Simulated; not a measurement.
# MoF4, HSE06: a self-consistent calculation at fixed positions

Program: an electronic-structure code (development build), plane waves with its own PAW datasets. The system is an isolated atom, molecule or cluster in a periodic box.

## Input

Lengths are in Å, energies in eV and positions fractional. Keys for the starting density, mixing and convergence are left out.

```yaml
crystal:
  lattice:
    - [13.889166, 0.0, 0.0]
    - [0.0, 13.889166, 0.0]
    - [0.0, 0.0, 13.889166]
  atoms:
    - { symbol: Mo, position: [0.5, 0.5, 0.5], spin: 2 }
    - { symbol: F, position: [0.590370569, 0.590370569, 0.590370569] }
    - { symbol: F, position: [0.590370569, 0.409629431, 0.409629431] }
    - { symbol: F, position: [0.409629431, 0.590370569, 0.409629431] }
    - { symbol: F, position: [0.409629431, 0.409629431, 0.590370569] }
kpoints:
  mp_grid: { grid: [1, 1, 1], shift: [0, 0, 0] }
magnetization:
  spin_polarized: true
scf:
  occupations: { method: gaussian, width: 0.0503 }
hamiltonian:
  pseudopotentials: { kind: paw }
  xc: hse06
basis:
  ecutwfc: 420
```

## Result

- Free energy: -8186.0695 eV per cell, -1637.2139 eV per atom (its zero depends on the PAW datasets)
- Valence electrons: 42
- k-points at the start of the run: 1
- Spin: collinear
- Total spin moment of the cell: about 2.0 μB

Electrons near each atom are the smooth valence density's integral over a sphere (radii in Å: Mo 1.40, F 0.96). The spheres may overlap, only waves up to 11 Å⁻¹ are summed, and the values aren't ionic charges. The spin moments are the program's own, from other spheres that don't overlap.

| Atom | Electrons | Spin moment, μB |
|---|---|---|
| Mo 1 | 11.74 | 1.40 |
| F 2 | 6.59 | 0.00 |
| F 3 | 6.59 | 0.00 |
| F 4 | 6.59 | 0.00 |
| F 5 | 6.59 | 0.00 |

Long-wave Fourier components of the smooth valence density, as its integral over the cell times exp(-iG·r), in electrons:

| h k l | d, Å | Re | Im |
|---|---|---|---|
| 0 0 1 | 13.889 | -36.7 | 0.00 |
| 0 1 0 | 13.889 | -36.7 | 0.00 |
| 1 0 0 | 13.889 | -36.7 | 0.00 |
| 0 1 1 | 9.821 | 32.2 | 0.00 |
| 0 1 -1 | 9.821 | 32.2 | 0.00 |
| 1 0 1 | 9.821 | 32.2 | 0.00 |
| 1 0 -1 | 9.821 | 32.2 | 0.00 |
| 1 1 0 | 9.821 | 32.2 | 0.00 |
| 1 -1 0 | 9.821 | 32.2 | 0.00 |
| 1 1 1 | 8.019 | -28.5 | -4.36 |
| 1 1 -1 | 8.019 | -28.5 | 4.36 |
| 1 -1 1 | 8.019 | -28.5 | 4.36 |
| 1 -1 -1 | 8.019 | -28.5 | -4.36 |
| 0 0 2 | 6.945 | 23.0 | 0.00 |

This state isn't known to be the ground state.
